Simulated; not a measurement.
# Au10Mn4, a composed functional: a self-consistent calculation at fixed positions

Program: an electronic-structure code (development build), plane waves with its own PAW datasets. The cell matches entry 2310085 of the Crystallography Open Database, at 0.978 times its volume per atom.

## Input

Lengths are in Å, energies in eV and positions fractional. Keys for the starting density, mixing and convergence are left out.

```yaml
crystal:
  lattice:
    - [9.11922801, 0.0, 0.0]
    - [0.0, 3.92440439, 0.0]
    - [-0.84602973, 0.0, 6.37460637]
  atoms:
    - { symbol: Au, position: [0.4286, 0.0, 0.2858] }
    - { symbol: Au, position: [0.9286, 0.5, 0.2858] }
    - { symbol: Mn, position: [0.5, 0.5, 0.0] }
    - { symbol: Au, position: [0.5714, 0.0, 0.7143] }
    - { symbol: Au, position: [0.2143, 0.5, 0.1429] }
    - { symbol: Mn, position: [0.0, 0.0, 0.0] }
    - { symbol: Au, position: [0.2858, 0.0, 0.8571] }
    - { symbol: Au, position: [0.0714, 0.5, 0.7143] }
    - { symbol: Au, position: [0.7143, 0.0, 0.1429] }
    - { symbol: Mn, position: [0.6429, 0.5, 0.4286] }
    - { symbol: Mn, position: [0.1429, 0.0, 0.4286] }
    - { symbol: Au, position: [0.3571, 0.5, 0.5714] }
    - { symbol: Au, position: [0.8571, 0.0, 0.5714] }
    - { symbol: Au, position: [0.7857, 0.5, 0.8571] }
kpoints:
  mp_grid: { grid: [2, 5, 3], shift: [0.5, 0.5, 0.0] }
magnetization:
  spin_polarized: false
scf:
  occupations: { method: fermi_dirac, width: 0.0193 }
  lower_state_search: "off"
hamiltonian:
  pseudopotentials: { kind: paw }
  xc: { exchange: r2scan, correlation: pbesol }
basis:
  ecutwfc: 500
```

## Result

- Free energy: -147397.2637 eV per cell, -10528.3760 eV per atom (its zero depends on the PAW datasets)
- Energy extrapolated to zero smearing: -147397.2544 eV per cell
- Valence electrons: 250
- k-points at the start of the run: 9
- Spin: not polarised

Electrons near each atom are the smooth valence density's integral over a sphere (radii in Å: Au 1.40, Mn 1.40). The spheres may overlap, only waves up to 11 Å⁻¹ are summed, and the values aren't ionic charges.

| Atom | Electrons |
|---|---|
| Au 1 | 17.95 |
| Au 2 | 17.95 |
| Mn 3 | 14.21 |
| Au 4 | 17.95 |
| Au 5 | 17.95 |
| Mn 6 | 14.21 |
| Au 7 | 17.96 |
| Au 8 | 17.95 |
| Au 9 | 17.95 |
| Mn 10 | 14.21 |
| Mn 11 | 14.21 |
| Au 12 | 17.96 |
| Au 13 | 17.96 |
| Au 14 | 17.96 |

Long-wave Fourier components of the smooth valence density, as its integral over the cell times exp(-iG·r), in electrons:

| h k l | d, Å | Re | Im |
|---|---|---|---|
| 0 0 1 | 6.375 | -0.68 | 2.81 |
| 2 0 0 | 4.520 | -4.05 | 5.08 |
| 2 0 -1 | 3.940 | -7.33 | -3.56 |
| 1 1 0 | 3.600 | -6.54 | 3.14 |
| 1 -1 0 | 3.600 | -6.54 | 3.14 |
| 2 0 1 | 3.478 | -2.96 | -3.72 |
| 1 1 -1 | 3.207 | -2.51 | -3.13 |
| 1 -1 -1 | 3.207 | -2.51 | -3.13 |
| 0 0 2 | 3.187 | -5.20 | -2.48 |
| 1 1 1 | 3.067 | -0.27 | -1.32 |
| 1 -1 1 | 3.067 | -0.27 | -1.32 |
| 3 0 0 | 3.013 | 0.02 | -0.01 |
| 3 0 -1 | 2.874 | 0.00 | -0.02 |
| 2 0 -2 | 2.783 | -0.20 | 0.97 |

This state isn't known to be the ground state.
